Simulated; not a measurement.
# Li4S4H4, PBE: a self-consistent calculation at fixed positions

Program: an electronic-structure code (development build), plane waves with its own PAW datasets. The cell is strained, with displaced atoms. It was generated, and needn't be a real material.

## Input

Lengths are in Å, energies in eV and positions fractional. Keys for the starting density, mixing and convergence are left out.

```yaml
crystal:
  lattice:
    - [-6.133298, -2.626218, 2.843679]
    - [5.986834, -2.591414, 2.552103]
    - [-0.057352, 2.759095, 2.850994]
  atoms:
    - { symbol: Li, position: [0.495726, 0.990674, 0.533626] }
    - { symbol: Li, position: [0.979232, 0.496014, 0.508717] }
    - { symbol: Li, position: [0.27543, 0.246625, 0.461584] }
    - { symbol: Li, position: [0.750965, 0.757853, 0.504153] }
    - { symbol: S, position: [0.338424, 0.097743, 0.021492] }
    - { symbol: S, position: [0.867936, 0.603808, 0.985383] }
    - { symbol: S, position: [0.874817, 0.13845, 0.486494] }
    - { symbol: S, position: [0.368871, 0.604283, 0.466782] }
    - { symbol: H, position: [0.852474, 0.099384, 0.170691] }
    - { symbol: H, position: [0.374885, 0.625735, 0.122282] }
    - { symbol: H, position: [0.709493, 0.456854, 0.998388] }
    - { symbol: H, position: [0.207543, 0.955135, 0.962838] }
kpoints:
  mp_grid: { grid: [3, 3, 5], shift: [0.5, 0.5, 0.0] }
magnetization:
  spin_polarized: false
scf:
  occupations: { method: methfessel_paxton, width: 0.0106 }
  lower_state_search: "off"
hamiltonian:
  pseudopotentials: { kind: paw }
  xc: pbe
total_charge: 1
basis:
  ecutwfc: 420
```

## Result

- Free energy: -4497.5439 eV per cell, -374.7953 eV per atom (its zero depends on the PAW datasets)
- Energy extrapolated to zero smearing: -4497.5439 eV per cell
- Valence electrons: 39
- k-points at the start of the run: 23
- Spin: not polarised

Electrons near each atom are the smooth valence density's integral over a sphere (radii in Å: Li 1.40, S 1.32, H 0.66). The spheres may overlap, only waves up to 11 Å⁻¹ are summed, and the values aren't ionic charges.

| Atom | Electrons |
|---|---|
| Li 1 | 2.71 |
| Li 2 | 2.97 |
| Li 3 | 3.01 |
| Li 4 | 2.70 |
| S 5 | 5.76 |
| S 6 | 5.66 |
| S 7 | 5.50 |
| S 8 | 5.41 |
| H 9 | 0.81 |
| H 10 | 0.72 |
| H 11 | 0.98 |
| H 12 | 1.11 |

Long-wave Fourier components of the smooth valence density, as its integral over the cell times exp(-iG·r), in electrons:

| h k l | d, Å | Re | Im |
|---|---|---|---|
| 1 0 0 | 6.486 | 0.43 | -0.33 |
| 0 1 0 | 6.269 | -0.37 | -0.45 |
| 1 -1 0 | 6.055 | -0.17 | -0.61 |
| 0 0 1 | 3.964 | -6.09 | -2.18 |
| 1 1 0 | 3.749 | -6.12 | -2.95 |
| 2 -1 0 | 3.612 | -1.81 | -1.72 |
| 1 -2 0 | 3.499 | 0.07 | -0.27 |
| 1 0 1 | 3.449 | -0.71 | -0.25 |
| 0 1 1 | 3.369 | -0.50 | 0.69 |
| 1 -1 1 | 3.361 | 1.88 | -13.7 |
| 0 1 -1 | 3.332 | 1.12 | 0.56 |
| 1 0 -1 | 3.319 | 1.61 | -1.07 |
| 1 -1 -1 | 3.274 | -2.01 | -11.2 |
| 2 0 0 | 3.243 | -3.23 | 13.6 |

This state isn't known to be the ground state.
